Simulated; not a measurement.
# Be2O2, PBE: a self-consistent calculation at fixed positions

Program: an electronic-structure code (development build), plane waves with its own PAW datasets. The cell is strained, with displaced atoms. It was generated, and needn't be a real material.

## Input

Lengths are in Å, energies in eV and positions fractional. Keys for the starting density, mixing and convergence are left out.

```yaml
crystal:
  lattice:
    - [2.668636, -0.023524, -0.020034]
    - [-1.35469, 2.347269, 0.026227]
    - [-0.032533, 0.030396, 4.528268]
  atoms:
    - { symbol: Be, position: [0.369454, 0.710952, 0.001496] }
    - { symbol: Be, position: [0.621925, 0.328331, 0.530755] }
    - { symbol: O, position: [0.335651, 0.625406, 0.338965] }
    - { symbol: O, position: [0.664936, 0.29009, 0.887608] }
kpoints:
  mp_grid: { grid: [8, 8, 4], shift: [0.0, 0.0, 0.5] }
magnetization:
  spin_polarized: false
scf:
  occupations: { method: fermi_dirac }
  lower_state_search: "off"
hamiltonian:
  pseudopotentials: { kind: paw }
  xc: pbe
basis:
  ecutwfc: 420
```

## Result

- Free energy: -1325.2702 eV per cell, -331.3175 eV per atom (its zero depends on the PAW datasets)
- Energy extrapolated to zero smearing: -1325.2702 eV per cell
- Valence electrons: 16
- k-points at the start of the run: 128
- Spin: not polarised

Electrons near each atom are the smooth valence density's integral over a sphere (radii in Å: Be 1.31, O 0.95). The spheres may overlap, only waves up to 11 Å⁻¹ are summed, and the values aren't ionic charges.

| Atom | Electrons |
|---|---|
| Be 1 | 5.20 |
| Be 2 | 3.67 |
| O 3 | 5.88 |
| O 4 | 5.97 |

Long-wave Fourier components of the smooth valence density, as the integral over the cell of the density times exp(-iG·r), in electrons:

| h k l | d, Å | Re | Im |
|---|---|---|---|
| 0 0 1 | 4.528 | 1.26 | -0.94 |
| 0 1 0 | 2.335 | -3.71 | -0.96 |
| 1 -1 0 | 2.334 | -3.77 | 0.97 |
| 1 0 0 | 2.300 | -4.10 | 0.00 |
| 0 0 2 | 2.264 | -0.64 | 6.79 |
| 1 -1 -1 | 2.091 | -5.65 | -2.35 |
| 0 1 1 | 2.087 | 4.71 | -1.98 |
| 0 1 -1 | 2.064 | -3.35 | -4.76 |
| 1 -1 1 | 2.058 | 2.74 | -4.00 |
| 1 0 -1 | 2.055 | 3.75 | 3.07 |
| 1 0 1 | 2.045 | -4.51 | 3.65 |
| 1 -1 -2 | 1.641 | 0.32 | 0.85 |
| 0 1 2 | 1.636 | 1.34 | -2.89 |
| 1 0 -2 | 1.618 | 0.50 | 3.14 |

This state isn't known to be the ground state.
